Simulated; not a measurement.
# Cs2I2Mn2Cl2, PBE with spin-orbit coupling: a self-consistent calculation at fixed positions

Program: an electronic-structure code (development build), plane waves with its own PAW datasets. The cell is a known structure type with other elements put in, then strained and with its atoms displaced. It was generated, and needn't be a real material.

## Input

Lengths are in Å, energies in eV and positions fractional. Keys for the starting density, mixing and convergence are left out.

```yaml
crystal:
  lattice:
    - [4.835394, 0.002688, 0.078625]
    - [2.413339, -7.783195, -0.020766]
    - [-0.124311, -0.058603, -7.654001]
  atoms:
    - { symbol: Cs, position: [0.428996, 0.194361, 0.251778] }
    - { symbol: Cs, position: [0.606743, 0.801641, 0.741174] }
    - { symbol: I, position: [0.288494, 0.394927, 0.753729] }
    - { symbol: I, position: [0.693429, 0.612424, 0.259977] }
    - { symbol: Mn, position: [0.857004, 0.239934, 0.75153], spin: 4.5, spin_axis: [-0.01624, -0.00766, -0.99984] }
    - { symbol: Mn, position: [0.120172, 0.759841, 0.249639], spin: 4.5, spin_axis: [-0.01624, -0.00766, -0.99984] }
    - { symbol: Cl, position: [0.99366, 0.012323, 0.494848] }
    - { symbol: Cl, position: [0.014917, 0.983932, 0.007526] }
kpoints:
  mp_grid: { grid: [4, 3, 3], shift: [0.0, 0.5, 0.0] }
magnetization:
  noncollinear: true
  spin_orbit: true
scf:
  occupations: { method: fermi_dirac }
hamiltonian:
  pseudopotentials: { kind: paw_fr }
  xc: pbe
basis:
  ecutwfc: 420
```

## Result

- Free energy: -36344.8535 eV per cell, -4543.1067 eV per atom (its zero depends on the PAW datasets)
- Energy extrapolated to zero smearing: -36344.7215 eV per cell
- Valence electrons: 96
- k-points at the start of the run: 36
- Spin: spinor wavefunctions
- Total spin moment of the cell: about (-0.1, -0.1, -8.5) μB

Electrons near each atom are the smooth valence density's integral over a sphere (radii in Å: Cs 1.40, I 1.40, Mn 1.40, Cl 1.28). The spheres may overlap, only waves up to 11 Å⁻¹ are summed, and the values aren't ionic charges. The spin moments are the program's own, under a smooth weight round each atom that overlaps its neighbours', so an atom can show some of a neighbour's spin and they needn't add up to the total.

| Atom | Electrons | Spin moment (x, y, z), μB |
|---|---|---|
| Cs 1 | 6.70 | 0.00, 0.00, 0.00 |
| Cs 2 | 6.70 | 0.00, 0.00, 0.00 |
| I 3 | 15.14 | 0.00, 0.00, -0.03 |
| I 4 | 15.15 | 0.00, 0.00, -0.04 |
| Mn 5 | 13.97 | -0.06, -0.03, -3.57 |
| Mn 6 | 14.03 | -0.06, -0.02, -3.56 |
| Cl 7 | 6.22 | 0.00, 0.00, -0.05 |
| Cl 8 | 6.22 | 0.00, 0.00, -0.06 |

Long-wave Fourier components of the smooth valence density, as its integral over the cell times exp(-iG·r), in electrons:

| h k l | d, Å | Re | Im |
|---|---|---|---|
| 0 1 0 | 7.784 | -4.82 | 0.77 |
| 0 0 1 | 7.650 | -0.94 | -0.49 |
| 0 1 1 | 5.498 | 32.9 | -1.15 |
| 0 1 -1 | 5.415 | -32.3 | 0.92 |
| 1 0 0 | 4.617 | 10.5 | 1.52 |
| 1 1 0 | 4.615 | 11.6 | 1.74 |
| 1 0 -1 | 4.017 | -0.74 | -1.99 |
| 1 1 -1 | 3.999 | 2.72 | 1.93 |
| 1 1 1 | 3.906 | -1.71 | 0.63 |
| 1 0 1 | 3.892 | 1.74 | -1.45 |
| 0 2 0 | 3.892 | -16.2 | -0.21 |
| 0 0 2 | 3.825 | -47.1 | 1.72 |
| 1 -1 0 | 3.538 | 13.7 | -0.15 |
| 1 2 0 | 3.536 | 18.3 | -0.98 |

This state isn't known to be the ground state.
